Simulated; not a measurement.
# H2Te6, r2SCAN: a self-consistent calculation at fixed positions

Program: an electronic-structure code (development build), plane waves with its own PAW datasets. The cell is a known structure type with other elements put in, at an estimated volume, with no exact symmetry. It was generated, and needn't be a real material.

## Input

Lengths are in Å, energies in eV and positions fractional. Keys for the starting density, mixing and convergence are left out.

```yaml
crystal:
  lattice:
    - [3.2208608, 5.58239329, 0.00266073]
    - [-3.23265869, 5.58920467, -0.00853843]
    - [0.01025659, -0.0031083, 5.91617451]
  atoms:
    - { symbol: H, position: [0.97083, 0.013205, 0.979976] }
    - { symbol: H, position: [0.025318, 0.001148, 0.520833] }
    - { symbol: Te, position: [0.310178, 0.682001, 0.249559] }
    - { symbol: Te, position: [0.34496, 0.993043, 0.765719] }
    - { symbol: Te, position: [0.003973, 0.31835, 0.243474] }
    - { symbol: Te, position: [0.679137, 0.305732, 0.743107] }
    - { symbol: Te, position: [0.692069, 0.982865, 0.256112] }
    - { symbol: Te, position: [0.999733, 0.677324, 0.737433] }
kpoints:
  mp_grid: { grid: [3, 3, 3], shift: [0.0, 0.5, 0.5] }
magnetization:
  spin_polarized: false
scf:
  occupations: { method: fermi_dirac }
  lower_state_search: "off"
hamiltonian:
  pseudopotentials: { kind: paw }
  xc: r2scan
basis:
  ecutwfc: 500
```

## Result

- Free energy: -41993.5265 eV per cell, -5249.1908 eV per atom (its zero depends on the PAW datasets)
- Energy extrapolated to zero smearing: -41993.3877 eV per cell
- Valence electrons: 98
- k-points at the start of the run: 14
- Spin: not polarised

Electrons near each atom are the smooth valence density's integral over a sphere (radii in Å: H 0.66, Te 1.40). The spheres may overlap, only waves up to 11 Å⁻¹ are summed, and the values aren't ionic charges.

| Atom | Electrons |
|---|---|
| H 1 | 0.48 |
| H 2 | 0.48 |
| Te 3 | 13.81 |
| Te 4 | 13.81 |
| Te 5 | 13.81 |
| Te 6 | 13.81 |
| Te 7 | 13.82 |
| Te 8 | 13.81 |

Long-wave Fourier components of the smooth valence density, as its integral over the cell times exp(-iG·r), in electrons:

| h k l | d, Å | Re | Im |
|---|---|---|---|
| 0 0 1 | 5.916 | -0.25 | 0.12 |
| 0 1 0 | 5.593 | 6.74 | 1.39 |
| 1 1 0 | 5.586 | 3.41 | 2.36 |
| 1 0 0 | 5.583 | 5.41 | 0.78 |
| 0 1 -1 | 4.072 | -0.20 | -1.58 |
| 1 0 1 | 4.066 | -1.88 | -4.50 |
| 1 1 -1 | 4.064 | 0.49 | -1.77 |
| 1 1 1 | 4.059 | -1.82 | -3.14 |
| 0 1 1 | 4.057 | 2.32 | -0.03 |
| 1 0 -1 | 4.055 | 0.44 | 1.30 |
| 1 2 0 | 3.228 | -28.2 | -1.42 |
| 1 -1 0 | 3.227 | -29.1 | 1.99 |
| 2 1 0 | 3.223 | -26.5 | 0.88 |
| 0 0 2 | 2.958 | -53.6 | -0.54 |

This state isn't known to be the ground state.
